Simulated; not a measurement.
# Se8Mo8Sb4, a composed functional: a self-consistent calculation at fixed positions

Program: an electronic-structure code (development build), plane waves with its own PAW datasets. The cell is disordered. It was generated, and needn't be a real material.

## Input

Lengths are in Å, energies in eV and positions fractional. Keys for the starting density, mixing and convergence are left out.

```yaml
crystal:
  lattice:
    - [5.950123, 0.59306, -0.908033]
    - [-1.445715, 8.972614, 1.669692]
    - [-0.002186, -0.914317, 8.150921]
  atoms:
    - { symbol: Se, position: [0.654274, 0.375882, 0.394222] }
    - { symbol: Se, position: [0.012728, 0.633238, 0.732322] }
    - { symbol: Se, position: [0.380722, 0.155859, 0.68247] }
    - { symbol: Se, position: [0.114312, 0.759673, 0.011702] }
    - { symbol: Mo, position: [0.472075, 0.081303, 0.345983] }
    - { symbol: Mo, position: [0.004637, 0.929807, 0.258115] }
    - { symbol: Mo, position: [0.17517, 0.359268, 0.836421] }
    - { symbol: Mo, position: [0.335484, 0.509483, 0.151965] }
    - { symbol: Sb, position: [0.732988, 0.968016, 0.920372] }
    - { symbol: Sb, position: [0.540198, 0.797811, 0.227632] }
    - { symbol: Sb, position: [0.466448, 0.634387, 0.83457] }
    - { symbol: Sb, position: [0.013898, 0.600042, 0.404563] }
    - { symbol: Se, position: [0.267186, 0.882168, 0.731285] }
    - { symbol: Se, position: [0.624269, 0.403133, 0.714706] }
    - { symbol: Se, position: [0.741799, 0.202319, 0.110247] }
    - { symbol: Se, position: [0.328195, 0.018943, 0.00873] }
    - { symbol: Mo, position: [0.722494, 0.84154, 0.578106] }
    - { symbol: Mo, position: [0.13999, 0.297248, 0.398621] }
    - { symbol: Mo, position: [0.824482, 0.508072, 0.070855] }
    - { symbol: Mo, position: [0.83335, 0.16132, 0.634113] }
kpoints:
  mp_grid: { grid: [3, 2, 3], shift: [0.5, 0.5, 0.0] }
magnetization:
  spin_polarized: false
scf:
  occupations: { method: fermi_dirac, width: 0.1377 }
  lower_state_search: "off"
hamiltonian:
  pseudopotentials: { kind: paw }
  xc: { exchange: r2scan, correlation: pbe }
basis:
  ecutwfc: 500
```

## Result

- Free energy: -109530.0641 eV per cell, -5476.5032 eV per atom (its zero depends on the PAW datasets)
- Energy extrapolated to zero smearing: -109529.4174 eV per cell
- Valence electrons: 300
- k-points at the start of the run: 9
- Spin: not polarised

Electrons near each atom are the smooth valence density's integral over a sphere (radii in Å: Se 1.40, Mo 1.40, Sb 1.40). The spheres may overlap, only waves up to 11 Å⁻¹ are summed, and the values aren't ionic charges.

| Atom | Electrons |
|---|---|
| Se 1 | 15.02 |
| Se 2 | 15.18 |
| Se 3 | 15.10 |
| Se 4 | 15.20 |
| Mo 5 | 12.23 |
| Mo 6 | 12.17 |
| Mo 7 | 12.18 |
| Mo 8 | 12.29 |
| Sb 9 | 13.06 |
| Sb 10 | 13.08 |
| Sb 11 | 13.14 |
| Sb 12 | 13.01 |
| Se 13 | 15.10 |
| Se 14 | 15.03 |
| Se 15 | 14.95 |
| Se 16 | 15.11 |
| Mo 17 | 12.19 |
| Mo 18 | 12.19 |
| Mo 19 | 12.24 |
| Mo 20 | 12.29 |

Long-wave Fourier components of the smooth valence density, as its integral over the cell times exp(-iG·r), in electrons:

| h k l | d, Å | Re | Im |
|---|---|---|---|
| 0 1 0 | 9.191 | 3.03 | 1.18 |
| 0 0 1 | 8.082 | 14.0 | 14.1 |
| 0 1 1 | 6.253 | 2.87 | 22.5 |
| 1 0 0 | 5.953 | -9.94 | 1.35 |
| 0 1 -1 | 5.900 | 9.68 | 23.8 |
| 1 0 -1 | 5.193 | -15.1 | -11.3 |
| 1 -1 0 | 5.178 | -33.3 | -26.4 |
| 1 1 0 | 4.832 | -0.87 | 13.5 |
| 1 -1 -1 | 4.736 | -19.8 | 5.91 |
| 0 2 0 | 4.595 | 5.22 | 6.24 |
| 1 0 1 | 4.473 | 10.1 | -18.3 |
| 1 1 -1 | 4.333 | 18.9 | -0.88 |
| 0 2 1 | 4.099 | 26.4 | -13.2 |
| 1 -1 1 | 4.061 | -1.66 | 9.65 |

This state isn't known to be the ground state.
